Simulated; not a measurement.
# In4O6, PBE: a self-consistent calculation at fixed positions

Program: an electronic-structure code (development build), plane waves with its own PAW datasets. The cell matches entry 4343793 of the Crystallography Open Database, at 1.004 times its volume per atom.

## Input

Lengths are in Å, energies in eV and positions fractional. Keys for the starting density, mixing and convergence are left out.

```yaml
crystal:
  lattice:
    - [2.74707, 4.758063, 0.0]
    - [-2.74707, 4.758063, 0.0]
    - [0.0, -3.172042, 4.842963]
  atoms:
    - { symbol: In, position: [0.35731, 0.35731, 0.07193] }
    - { symbol: In, position: [0.14269, 0.14269, 0.42807] }
    - { symbol: In, position: [0.64269, 0.64269, 0.92807] }
    - { symbol: In, position: [0.85731, 0.85731, 0.57193] }
    - { symbol: O, position: [0.548, 0.952, 0.75] }
    - { symbol: O, position: [0.25, 0.548, 0.75] }
    - { symbol: O, position: [0.952, 0.25, 0.75] }
    - { symbol: O, position: [0.452, 0.048, 0.25] }
    - { symbol: O, position: [0.75, 0.452, 0.25] }
    - { symbol: O, position: [0.048, 0.75, 0.25] }
kpoints:
  mp_grid: { grid: [4, 4, 4], shift: [0.0, 0.0, 0.0] }
magnetization:
  spin_polarized: false
scf:
  occupations: { method: fermi_dirac }
  lower_state_search: "off"
hamiltonian:
  pseudopotentials: { kind: paw }
  xc: pbe
basis:
  ecutwfc: 420
```

## Result

- Free energy: -25796.3192 eV per cell, -2579.6319 eV per atom (its zero depends on the PAW datasets)
- Energy extrapolated to zero smearing: -25796.3190 eV per cell
- Valence electrons: 88
- k-points at the start of the run: 13
- Spin: not polarised

Electrons near each atom are the smooth valence density's integral over a sphere (radii in Å: In 1.40, O 0.95). The spheres may overlap, only waves up to 11 Å⁻¹ are summed, and the values aren't ionic charges.

| Atom | Electrons |
|---|---|
| In 1 | 11.65 |
| In 2 | 11.65 |
| In 3 | 11.65 |
| In 4 | 11.65 |
| O 5 | 5.70 |
| O 6 | 5.70 |
| O 7 | 5.70 |
| O 8 | 5.70 |
| O 9 | 5.70 |
| O 10 | 5.70 |

Long-wave Fourier components of the smooth valence density, as its integral over the cell times exp(-iG·r), in electrons:

| h k l | d, Å | Re | Im |
|---|---|---|---|
| 0 1 -1 | 3.980 | -12.3 | 0.00 |
| 1 0 -1 | 3.980 | -12.3 | 0.00 |
| 1 1 0 | 3.980 | -12.3 | 0.00 |
| 0 1 1 | 2.887 | -22.7 | 0.00 |
| 1 0 1 | 2.887 | -22.7 | 0.00 |
| 1 1 -2 | 2.887 | -22.7 | 0.00 |
| 1 2 -1 | 2.747 | 15.8 | 0.00 |
| 1 -1 0 | 2.747 | 15.8 | 0.00 |
| 2 1 -1 | 2.747 | 15.8 | 0.00 |
| 0 0 2 | 2.421 | -7.51 | 0.00 |
| 1 2 0 | 2.389 | -18.6 | 0.00 |
| 1 2 -2 | 2.389 | 18.6 | 0.00 |
| 1 -1 1 | 2.389 | -18.6 | 0.00 |
| 1 -1 -1 | 2.389 | 18.6 | 0.00 |

This state isn't known to be the ground state.
